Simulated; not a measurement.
# ZnBr2, HSE06: a self-consistent calculation at fixed positions

Program: an electronic-structure code (development build), plane waves with its own PAW datasets. The cell is a known structure type with other elements put in, at an estimated volume. It was generated, and needn't be a real material.

## Input

Lengths are in Å, energies in eV and positions fractional. Keys for the starting density, mixing and convergence are left out.

```yaml
crystal:
  lattice:
    - [3.832372, 0.0, 0.0]
    - [-1.916186, 3.318934, 0.0]
    - [0.0, 0.0, 5.897345]
  atoms:
    - { symbol: Zn, position: [0.0, 0.0, 0.0] }
    - { symbol: Br, position: [0.33333, 0.66667, 0.25] }
    - { symbol: Br, position: [0.66667, 0.33333, 0.75] }
kpoints:
  mp_grid: { grid: [3, 3, 2], shift: [0, 0, 0] }
magnetization:
  spin_polarized: false
scf:
  occupations: { method: fermi_dirac, width: 0.0143 }
hamiltonian:
  pseudopotentials: { kind: paw }
  xc: hse06
basis:
  ecutwfc: 420
```

## Result

The hybrid ran on the mesh above. Its free energy and density were then corrected to a 5×5×3 mesh, by adding the change that a PBE run showed between the two meshes.

- Free energy: -8891.7231 eV per cell, -2963.9077 eV per atom (its zero depends on the PAW datasets)
- Valence electrons: 26
- k-points at the start of the run: 6
- Spin: not polarised

Electrons near each atom are the smooth valence density's integral over a sphere (radii in Å: Zn 1.40, Br 1.40). The spheres may overlap, only waves up to 11 Å⁻¹ are summed, and the values aren't ionic charges.

| Atom | Electrons |
|---|---|
| Zn 1 | 10.95 |
| Br 2 | 6.12 |
| Br 3 | 6.12 |

Long-wave Fourier components of the smooth valence density, as the integral over the cell of the density times exp(-iG·r), in electrons:

| h k l | d, Å | Re | Im |
|---|---|---|---|
| 0 0 1 | 5.897 | 10.6 | 0.00 |
| 0 1 0 | 3.319 | 5.39 | 0.00 |
| 1 0 0 | 3.319 | 5.39 | 0.00 |
| 1 -1 0 | 3.319 | 5.39 | 0.00 |
| 0 0 2 | 2.949 | 2.82 | 0.00 |
| 0 1 1 | 2.892 | 12.8 | 0.00 |
| 0 1 -1 | 2.892 | 3.57 | 0.00 |
| 1 0 1 | 2.892 | 3.57 | 0.00 |
| 1 0 -1 | 2.892 | 12.8 | 0.00 |
| 1 -1 1 | 2.892 | 12.8 | 0.00 |
| 1 -1 -1 | 2.892 | 3.57 | 0.00 |
| 0 1 2 | 2.204 | 8.22 | 0.00 |
| 0 1 -2 | 2.204 | 8.09 | 0.00 |
| 1 0 2 | 2.204 | 8.09 | 0.00 |

This state isn't known to be the ground state.
